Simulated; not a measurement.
# CrF3, PBE +U with spin-orbit coupling: a self-consistent calculation at fixed positions

Program: an electronic-structure code (development build), plane waves with its own PAW datasets. The cell is a known structure type with other elements put in, at an estimated volume. It was generated, and needn't be a real material.

## Input

Lengths are in Å, energies in eV and positions fractional. Keys for the starting density, mixing and convergence are left out.

```yaml
crystal:
  lattice:
    - [3.83081073, 0.0, 0.0]
    - [0.0, 3.83081073, 0.0]
    - [0.0, 0.0, 3.83081073]
  atoms:
    - { symbol: Cr, position: [0.0, 0.0, 0.0] }
    - { symbol: F, position: [0.5, 0.0, 0.0] }
    - { symbol: F, position: [0.0, 0.5, 0.0] }
    - { symbol: F, position: [0.0, 0.0, 0.5] }
kpoints:
  mp_grid: { grid: [5, 5, 5], shift: [0.5, 0.5, 0.5] }
magnetization:
  noncollinear: true
  spin_orbit: true
scf:
  occupations: { method: fermi_dirac, width: 0.0561 }
hamiltonian:
  pseudopotentials: { kind: paw_fr }
  xc: pbe
  hubbard:
    projectors: all-electron-ortho-atomic
    sites: [{ species: Cr, l: d, u_eff: 7.29 }]
basis:
  ecutwfc: 420
```

## Result

- Free energy: -5798.1744 eV per cell, -1449.5436 eV per atom (its zero depends on the PAW datasets)
- Energy extrapolated to zero smearing: -5798.1678 eV per cell
- Valence electrons: 35
- k-points at the start of the run: 63 (the crystal's symmetry wasn't imposed)
- Spin: spinor wavefunctions, with every site's spin moment under 0.01 μB

Electrons near each atom are the smooth valence density's integral over a sphere (radii in Å: Cr 1.40, F 0.96). The spheres may overlap, only waves up to 11 Å⁻¹ are summed, and the values aren't ionic charges.

| Atom | Electrons |
|---|---|
| Cr 1 | 14.07 |
| F 2 | 6.75 |
| F 3 | 6.75 |
| F 4 | 6.78 |

Eigenvalues of the Hubbard occupation matrices (spin and orbital together):

- Cr 1 3d: 0.08 0.08 0.17 0.17 0.18 0.18 0.63 0.63 0.98 0.98

Long-wave Fourier components of the smooth valence density, as the integral over the cell of the density times exp(-iG·r), in electrons:

| h k l | d, Å | Re | Im |
|---|---|---|---|
| 0 0 1 | 3.831 | 16.3 | 0.00 |
| 0 1 0 | 3.831 | 16.4 | 0.00 |
| 1 0 0 | 3.831 | 16.4 | 0.00 |
| 0 1 1 | 2.709 | 3.36 | 0.00 |
| 0 1 -1 | 2.709 | 3.36 | 0.00 |
| 1 0 1 | 2.709 | 3.36 | 0.00 |
| 1 0 -1 | 2.709 | 3.36 | 0.00 |
| 1 1 0 | 2.709 | 3.38 | 0.00 |
| 1 -1 0 | 2.709 | 3.38 | 0.00 |
| 1 1 1 | 2.212 | -5.95 | 0.00 |
| 1 1 -1 | 2.212 | -5.95 | 0.00 |
| 1 -1 1 | 2.212 | -5.95 | 0.00 |
| 1 -1 -1 | 2.212 | -5.95 | 0.00 |
| 0 0 2 | 1.915 | 17.7 | 0.00 |

A later search on this cell and these settings reached a state 851 meV per atom lower, so the state above isn't the ground state.
